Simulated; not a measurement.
# TiO3, LDA: a self-consistent calculation at fixed positions

Program: an electronic-structure code (development build), plane waves with its own PAW datasets. The system is an isolated atom, molecule or cluster in a periodic box.

## Input

Lengths are in Å, energies in eV and positions fractional. Keys for the starting density, mixing and convergence are left out.

```yaml
crystal:
  lattice:
    - [12.756181, 0.0, 0.0]
    - [0.0, 10.975963, 0.0]
    - [0.0, 0.0, 12.071384]
  atoms:
    - { symbol: Ti, position: [0.503855034, 0.484586605, 0.528759058], spin: 1 }
    - { symbol: O, position: [0.511491037, 0.573272602, 0.388003901] }
    - { symbol: O, position: [0.632825502, 0.451637021, 0.611996099] }
    - { symbol: O, position: [0.367174498, 0.426727398, 0.587600618] }
kpoints:
  mp_grid: { grid: [1, 1, 1], shift: [0.0, 0.0, 0.0] }
magnetization:
  spin_polarized: true
scf:
  occupations: { method: fermi_dirac, width: 0.0139 }
hamiltonian:
  pseudopotentials: { kind: paw }
  xc: lda
basis:
  ecutwfc: 420
```

## Result

- Free energy: -4107.7019 eV per cell, -1026.9255 eV per atom (its zero depends on the PAW datasets)
- Energy extrapolated to zero smearing: -4107.6936 eV per cell
- Valence electrons: 30
- k-points at the start of the run: 1
- Spin: collinear
- Total spin moment of the cell: about -2.0 μB

Electrons near each atom are the smooth valence density's integral over a sphere (radii in Å: Ti 1.40, O 0.95). The spheres may overlap, only waves up to 11 Å⁻¹ are summed, and the values aren't ionic charges. The spin moments are the program's own, from other spheres that don't overlap.

| Atom | Electrons | Spin moment, μB |
|---|---|---|
| Ti 1 | 11.02 | 0.24 |
| O 2 | 5.32 | -0.63 |
| O 3 | 5.32 | -0.63 |
| O 4 | 5.30 | -0.70 |

Long-wave Fourier components of the smooth valence density, as its integral over the cell times exp(-iG·r), in electrons:

| h k l | d, Å | Re | Im |
|---|---|---|---|
| 1 0 0 | 12.756 | -25.2 | 0.72 |
| 0 0 1 | 12.071 | -25.2 | 5.14 |
| 0 1 0 | 10.976 | -27.4 | -2.86 |
| 1 0 1 | 8.768 | 21.0 | -2.88 |
| 1 0 -1 | 8.768 | 21.7 | 2.50 |
| 1 1 0 | 8.320 | 22.3 | 0.41 |
| 1 -1 0 | 8.320 | 23.9 | -2.24 |
| 0 1 1 | 8.121 | 27.6 | -2.29 |
| 0 1 -1 | 8.121 | 18.6 | 7.45 |
| 1 1 1 | 6.851 | -22.0 | 1.66 |
| 1 1 -1 | 6.851 | -15.8 | -3.58 |
| 1 -1 1 | 6.851 | -16.4 | 4.44 |
| 1 -1 -1 | 6.851 | -24.5 | -0.97 |
| 2 0 0 | 6.378 | 14.4 | -1.35 |

This state isn't known to be the ground state.
